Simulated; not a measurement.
# P2Y2Ag2, a composed functional: a self-consistent calculation at fixed positions

Program: an electronic-structure code (development build), plane waves with its own PAW datasets. The cell is a known structure type with other elements put in, then strained and with its atoms displaced. It was generated, and needn't be a real material.

## Input

Lengths are in Å, energies in eV and positions fractional. Keys for the starting density, mixing and convergence are left out.

```yaml
crystal:
  lattice:
    - [4.286172, -0.009339, -0.076524]
    - [-2.151174, 3.738564, -0.00493]
    - [-0.142843, -0.093096, 7.97293]
  atoms:
    - { symbol: P, position: [0.32882, 0.649581, 0.24613] }
    - { symbol: P, position: [0.661023, 0.323194, 0.7467] }
    - { symbol: "Y", position: [0.990108, 0.997683, 0.000608] }
    - { symbol: "Y", position: [0.989182, 0.003563, 0.511808] }
    - { symbol: Ag, position: [0.326273, 0.664194, 0.746926] }
    - { symbol: Ag, position: [0.652053, 0.315244, 0.254692] }
kpoints:
  mp_grid: { grid: [5, 5, 3], shift: [0.0, 0.0, 0.0] }
magnetization:
  spin_polarized: false
scf:
  occupations: { method: fermi_dirac }
  lower_state_search: "off"
hamiltonian:
  pseudopotentials: { kind: paw }
  xc:
    exchange: { pbe: { weight: 1.0, kappa: 1.274, mu: 0.2324 } }
    correlation: { pbe: { weight: 1.0, beta: 0.0384 } }
basis:
  ecutwfc: 420
```

## Result

- Free energy: -24518.0335 eV per cell, -4086.3389 eV per atom (its zero depends on the PAW datasets)
- Energy extrapolated to zero smearing: -24517.9737 eV per cell
- Valence electrons: 70
- k-points at the start of the run: 38
- Spin: not polarised

Electrons near each atom are the smooth valence density's integral over a sphere (radii in Å: P 1.39, Y 1.40, Ag 1.40). The spheres may overlap, only waves up to 11 Å⁻¹ are summed, and the values aren't ionic charges.

| Atom | Electrons |
|---|---|
| P 1 | 4.59 |
| P 2 | 4.63 |
| Y 3 | 8.78 |
| Y 4 | 8.80 |
| Ag 5 | 18.34 |
| Ag 6 | 18.31 |

Long-wave Fourier components of the smooth valence density, as its integral over the cell times exp(-iG·r), in electrons:

| h k l | d, Å | Re | Im |
|---|---|---|---|
| 0 0 1 | 7.968 | -0.83 | 0.68 |
| 0 0 2 | 3.984 | -21.7 | -1.05 |
| 0 1 0 | 3.733 | -2.96 | -1.16 |
| 1 -1 0 | 3.724 | -4.69 | 0.99 |
| 1 0 0 | 3.708 | -4.75 | -0.26 |
| 1 0 -1 | 3.418 | -19.0 | -2.12 |
| 0 1 -1 | 3.411 | 20.7 | 1.26 |
| 1 -1 -1 | 3.399 | 19.8 | -0.17 |
| 0 1 1 | 3.350 | -20.0 | -0.36 |
| 1 -1 1 | 3.349 | -18.9 | 0.08 |
| 1 0 1 | 3.308 | 19.5 | 1.65 |
| 1 0 -2 | 2.774 | 24.2 | 2.37 |
| 0 1 -2 | 2.756 | 20.6 | 1.49 |
| 1 -1 -2 | 2.747 | 21.8 | 1.40 |

This state isn't known to be the ground state.
